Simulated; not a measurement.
# Dy2P2O8, a composed functional: a self-consistent calculation at fixed positions

Program: an electronic-structure code (development build), plane waves with its own PAW datasets. The cell is a known structure type with other elements put in, at an estimated volume. It was generated, and needn't be a real material.

## Input

Lengths are in Å, energies in eV and positions fractional. Keys for the starting density, mixing and convergence are left out.

```yaml
crystal:
  lattice:
    - [-3.46048446, 3.46048446, 3.03391836]
    - [3.46048446, -3.46048446, 3.03391836]
    - [3.46048446, 3.46048446, -3.03391836]
  atoms:
    - { symbol: Dy, position: [0.875, 0.125, 0.75] }
    - { symbol: Dy, position: [0.125, 0.875, 0.25] }
    - { symbol: P, position: [0.625, 0.375, 0.25] }
    - { symbol: P, position: [0.375, 0.625, 0.75] }
    - { symbol: O, position: [0.2873, 0.2138, 0.0735] }
    - { symbol: O, position: [0.2138, 0.6403, 0.9265] }
    - { symbol: O, position: [0.6403, 0.2138, 0.4265] }
    - { symbol: O, position: [0.2138, 0.2873, 0.5735] }
    - { symbol: O, position: [0.7127, 0.7862, 0.9265] }
    - { symbol: O, position: [0.7862, 0.7127, 0.4265] }
    - { symbol: O, position: [0.3597, 0.7862, 0.5735] }
    - { symbol: O, position: [0.7862, 0.3597, 0.0735] }
kpoints:
  mp_grid: { grid: [4, 4, 4], shift: [0.5, 0.5, 0.5] }
magnetization:
  spin_polarized: false
scf:
  occupations: { method: fermi_dirac }
  lower_state_search: standard
hamiltonian:
  pseudopotentials: { kind: paw }
  xc: { exchange: r2scan, correlation: pbe }
basis:
  ecutwfc: 500
```

## Result

- Free energy: -27308.6812 eV per cell, -2275.7234 eV per atom (its zero depends on the PAW datasets)
- Energy extrapolated to zero smearing: -27308.4162 eV per cell
- Valence electrons: 98
- k-points at the start of the run: 32 (the crystal's symmetry wasn't imposed)
- Spin: not polarised

Electrons near each atom are the smooth valence density's integral over a sphere (radii in Å: Dy 1.40, P 1.39, O 0.95). The spheres may overlap, only waves up to 11 Å⁻¹ are summed, and the values aren't ionic charges.

| Atom | Electrons |
|---|---|
| Dy 1 | 17.76 |
| Dy 2 | 17.76 |
| P 3 | 9.24 |
| P 4 | 9.24 |
| O 5 | 5.95 |
| O 6 | 5.95 |
| O 7 | 5.95 |
| O 8 | 5.95 |
| O 9 | 5.95 |
| O 10 | 5.95 |
| O 11 | 5.95 |
| O 12 | 5.95 |

Long-wave Fourier components of the smooth valence density, as its integral over the cell times exp(-iG·r), in electrons:

| h k l | d, Å | Re | Im |
|---|---|---|---|
| 0 1 0 | 4.563 | 13.6 | 0.01 |
| 0 1 -1 | 4.563 | -13.6 | 0.00 |
| 1 0 0 | 4.563 | 13.6 | 0.00 |
| 1 0 -1 | 4.563 | 13.6 | -0.01 |
| 1 -1 1 | 3.461 | -39.0 | 0.00 |
| 1 -1 -1 | 3.461 | 39.0 | -0.03 |
| 0 1 1 | 2.757 | 5.22 | 0.02 |
| 0 1 -2 | 2.757 | -5.23 | 0.01 |
| 1 0 1 | 2.757 | -5.23 | -0.01 |
| 1 0 -2 | 2.757 | -5.22 | 0.02 |
| 1 -2 0 | 2.757 | -5.22 | 0.02 |
| 1 -2 1 | 2.757 | -5.23 | 0.01 |
| 2 -1 0 | 2.757 | -5.23 | 0.01 |
| 2 -1 -1 | 2.757 | 5.22 | -0.02 |

This state isn't known to be the ground state.
